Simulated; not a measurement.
# O5Cu3LuBa2Br, a composed functional: a self-consistent calculation at fixed positions

Program: an electronic-structure code (development build), plane waves with its own PAW datasets. The cell is a crystal's, with a point defect. It was generated, and needn't be a real material.

## Input

Lengths are in Å, energies in eV and positions fractional. Keys for the starting density, mixing and convergence are left out.

```yaml
crystal:
  lattice:
    - [3.927152, -0.017855, 0.023238]
    - [-0.017855, 3.85972, 0.016711]
    - [0.071659, 0.051532, 12.192008]
  atoms:
    - { symbol: O, position: [0.981773, 0.993118, 0.149899] }
    - { symbol: O, position: [0.976879, 0.018336, 0.851111] }
    - { symbol: Cu, position: [0.000917, 0.003697, 0.362658] }
    - { symbol: Cu, position: [0.951418, 0.010475, 0.627902] }
    - { symbol: Lu, position: [0.503795, 0.50003, 0.495122] }
    - { symbol: Ba, position: [0.521652, 0.528907, 0.198838] }
    - { symbol: Ba, position: [0.501202, 0.527375, 0.804819] }
    - { symbol: Cu, position: [0.009588, 0.01045, 0.002928] }
    - { symbol: Br, position: [0.997615, 0.50283, 0.386735] }
    - { symbol: O, position: [0.48554, 0.004499, 0.385763] }
    - { symbol: O, position: [0.015305, 0.507966, 0.619033] }
    - { symbol: O, position: [0.49004, 0.997597, 0.613691] }
kpoints:
  mp_grid: { grid: [5, 5, 2], shift: [0.0, 0.0, 0.0] }
magnetization:
  spin_polarized: false
scf:
  occupations: { method: fermi_dirac }
  lower_state_search: "off"
hamiltonian:
  pseudopotentials: { kind: paw }
  xc: { exchange: { rpbe: 0.48, b88: 0.52 }, correlation: pbe }
basis:
  ecutwfc: 420
```

## Result

- Free energy: -52223.6749 eV per cell, -4351.9729 eV per atom (its zero depends on the PAW datasets)
- Energy extrapolated to zero smearing: -52223.6435 eV per cell
- Valence electrons: 139
- k-points at the start of the run: 26
- Spin: not polarised

Electrons near each atom are the smooth valence density's integral over a sphere (radii in Å: O 0.95, Cu 1.40, Lu 1.40, Ba 1.40, Br 1.40). The spheres may overlap, only waves up to 11 Å⁻¹ are summed, and the values aren't ionic charges.

| Atom | Electrons |
|---|---|
| O 1 | 5.64 |
| O 2 | 5.60 |
| Cu 3 | 20.10 |
| Cu 4 | 19.24 |
| Lu 5 | 23.30 |
| Ba 6 | 7.45 |
| Ba 7 | 7.40 |
| Cu 8 | 19.09 |
| Br 9 | 7.66 |
| O 10 | 5.73 |
| O 11 | 5.67 |
| O 12 | 5.69 |

Long-wave Fourier components of the smooth valence density, as its integral over the cell times exp(-iG·r), in electrons:

| h k l | d, Å | Re | Im |
|---|---|---|---|
| 0 0 1 | 12.191 | -35.9 | -2.16 |
| 0 0 2 | 6.096 | 24.2 | 0.71 |
| 0 0 3 | 4.064 | 14.5 | 0.48 |
| 1 0 0 | 3.927 | 26.9 | 5.09 |
| 0 1 0 | 3.860 | 29.8 | -0.81 |
| 1 0 1 | 3.751 | 15.4 | -2.83 |
| 1 0 -1 | 3.725 | 20.8 | -2.69 |
| 0 1 1 | 3.689 | 16.6 | -1.25 |
| 0 1 -1 | 3.670 | 14.8 | 1.37 |
| 1 0 2 | 3.319 | 1.53 | -4.26 |
| 1 0 -2 | 3.283 | -7.17 | 1.12 |
| 0 1 2 | 3.274 | -1.62 | -2.35 |
| 0 1 -2 | 3.248 | -2.50 | -1.43 |
| 0 0 4 | 3.048 | -18.6 | -2.20 |

This state isn't known to be the ground state.
